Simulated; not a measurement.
# La2MgWO6, PBE: a self-consistent calculation at fixed positions

Program: an electronic-structure code (development build), plane waves with its own PAW datasets. The cell is a known structure type with other elements put in, then strained and with its atoms displaced. It was generated, and needn't be a real material.

## Input

Lengths are in Å, energies in eV and positions fractional. Keys for the starting density, mixing and convergence are left out.

```yaml
crystal:
  lattice:
    - [-0.014718, 3.91657, 3.811439]
    - [3.851209, -0.009941, 3.806662]
    - [3.898705, 3.959288, -0.057436]
  atoms:
    - { symbol: La, position: [0.244751, 0.239111, 0.26673] }
    - { symbol: La, position: [0.736148, 0.742145, 0.761508] }
    - { symbol: Mg, position: [0.989105, 0.007769, 0.006509] }
    - { symbol: W, position: [0.501491, 0.478447, 0.511287] }
    - { symbol: O, position: [0.734355, 0.267598, 0.262521] }
    - { symbol: O, position: [0.262547, 0.741236, 0.25841] }
    - { symbol: O, position: [0.266088, 0.733542, 0.733738] }
    - { symbol: O, position: [0.75505, 0.263938, 0.731282] }
    - { symbol: O, position: [0.258263, 0.268806, 0.73498] }
    - { symbol: O, position: [0.73883, 0.738693, 0.24996] }
kpoints:
  mp_grid: { grid: [4, 4, 4], shift: [0.5, 0.5, 0.0] }
magnetization:
  spin_polarized: false
scf:
  occupations: { method: fermi_dirac }
  lower_state_search: "off"
hamiltonian:
  pseudopotentials: { kind: paw }
  xc: pbe
basis:
  ecutwfc: 420
```

## Result

- Free energy: -28223.5467 eV per cell, -2822.3547 eV per atom (its zero depends on the PAW datasets)
- Energy extrapolated to zero smearing: -28223.4490 eV per cell
- Valence electrons: 82
- k-points at the start of the run: 32
- Spin: not polarised

Electrons near each atom are the smooth valence density's integral over a sphere (radii in Å: La 1.40, Mg 1.40, W 1.40, O 0.95). The spheres may overlap, only waves up to 11 Å⁻¹ are summed, and the values aren't ionic charges.

| Atom | Electrons |
|---|---|
| La 1 | 8.23 |
| La 2 | 8.24 |
| Mg 3 | 10.03 |
| W 4 | 14.74 |
| O 5 | 5.90 |
| O 6 | 5.79 |
| O 7 | 5.83 |
| O 8 | 5.83 |
| O 9 | 5.94 |
| O 10 | 5.81 |

Long-wave Fourier components of the smooth valence density, as its integral over the cell times exp(-iG·r), in electrons:

| h k l | d, Å | Re | Im |
|---|---|---|---|
| 0 0 1 | 4.545 | -4.41 | 0.28 |
| 1 0 0 | 4.480 | -4.11 | 0.66 |
| 0 1 0 | 4.471 | -4.48 | -1.61 |
| 1 1 1 | 4.456 | -3.88 | -0.69 |
| 1 0 1 | 3.942 | 15.7 | 0.73 |
| 0 1 1 | 3.882 | 15.9 | 0.57 |
| 1 1 0 | 3.837 | 15.9 | -0.69 |
| 1 1 2 | 2.777 | 12.2 | -0.36 |
| 0 1 -1 | 2.768 | 11.9 | 3.24 |
| 1 -1 0 | 2.755 | 11.9 | 0.46 |
| 1 0 -1 | 2.751 | 11.8 | 1.88 |
| 2 1 1 | 2.732 | 11.8 | 1.74 |
| 1 2 1 | 2.707 | 11.6 | 0.77 |
| 1 0 2 | 2.386 | 1.93 | 0.68 |

This state isn't known to be the ground state.
